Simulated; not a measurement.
# C5NH3Cl, PBE: a self-consistent calculation at fixed positions

Program: an electronic-structure code (development build), plane waves with its own PAW datasets. The system is an isolated atom, molecule or cluster in a periodic box.

## Input

Lengths are in Å, energies in eV and positions fractional. Keys for the starting density, mixing and convergence are left out.

```yaml
crystal:
  lattice:
    - [12.364688, 0.0, 0.0]
    - [0.0, 11.089805, 0.0]
    - [0.0, 0.0, 13.247636]
  atoms:
    - { symbol: C, position: [0.411461222, 0.484283761, 0.577555714] }
    - { symbol: "N", position: [0.421718143, 0.543163869, 0.484885648] }
    - { symbol: C, position: [0.512360249, 0.542560073, 0.432628353] }
    - { symbol: C, position: [0.605467906, 0.483411614, 0.47225192], spin: 1.0 }
    - { symbol: C, position: [0.597973746, 0.424609392, 0.562568762] }
    - { symbol: C, position: [0.499249524, 0.424804282, 0.615405227] }
    - { symbol: H, position: [0.33241982, 0.484014729, 0.612030107] }
    - { symbol: Cl, position: [0.520126441, 0.622974642, 0.315355974] }
    - { symbol: H, position: [0.66758018, 0.377025358, 0.593031543] }
    - { symbol: H, position: [0.493555805, 0.381813931, 0.684644026] }
kpoints:
  mp_grid: { grid: [1, 1, 1], shift: [0.0, 0.0, 0.0] }
magnetization:
  spin_polarized: true
scf:
  occupations: { method: gaussian, width: 0.0301 }
hamiltonian:
  pseudopotentials: { kind: paw }
  xc: pbe
basis:
  ecutwfc: 420
```

## Result

- Free energy: -2762.8787 eV per cell, -276.2879 eV per atom (its zero depends on the PAW datasets)
- Energy extrapolated to zero smearing: -2762.8787 eV per cell
- Valence electrons: 35
- k-points at the start of the run: 1
- Spin: collinear
- Total spin moment of the cell: about 1.0 μB

Electrons near each atom are the smooth valence density's integral over a sphere (radii in Å: C 1.06, N 1.02, H 0.66, Cl 1.28). The spheres may overlap, only waves up to 11 Å⁻¹ are summed, and the values aren't ionic charges. The spin moments are the program's own, from other spheres that don't overlap.

| Atom | Electrons | Spin moment, μB |
|---|---|---|
| C 1 | 4.74 | 0.00 |
| N 2 | 5.39 | 0.07 |
| C 3 | 4.67 | 0.01 |
| C 4 | 4.28 | 0.28 |
| C 5 | 4.70 | 0.00 |
| C 6 | 4.78 | 0.01 |
| H 7 | 0.88 | 0.00 |
| Cl 8 | 6.29 | 0.00 |
| H 9 | 0.87 | 0.01 |
| H 10 | 0.94 | 0.00 |

Long-wave Fourier components of the smooth valence density, as its integral over the cell times exp(-iG·r), in electrons:

| h k l | d, Å | Re | Im |
|---|---|---|---|
| 0 0 1 | 13.248 | -26.8 | -1.19 |
| 1 0 0 | 12.365 | -30.1 | 1.32 |
| 0 1 0 | 11.090 | -29.9 | 1.42 |
| 1 0 1 | 9.039 | 23.9 | 0.97 |
| 1 0 -1 | 9.039 | 21.4 | -2.69 |
| 0 1 1 | 8.504 | 31.1 | 0.45 |
| 0 1 -1 | 8.504 | 16.1 | 0.30 |
| 1 1 0 | 8.256 | 27.0 | -2.54 |
| 1 -1 0 | 8.256 | 24.1 | 1.22 |
| 1 1 1 | 7.007 | -29.5 | 0.74 |
| 1 1 -1 | 7.007 | -13.5 | 0.30 |
| 1 -1 1 | 7.007 | -12.6 | -1.27 |
| 1 -1 -1 | 7.007 | -23.9 | 1.87 |
| 0 0 2 | 6.624 | 10.9 | -2.06 |

This state isn't known to be the ground state.
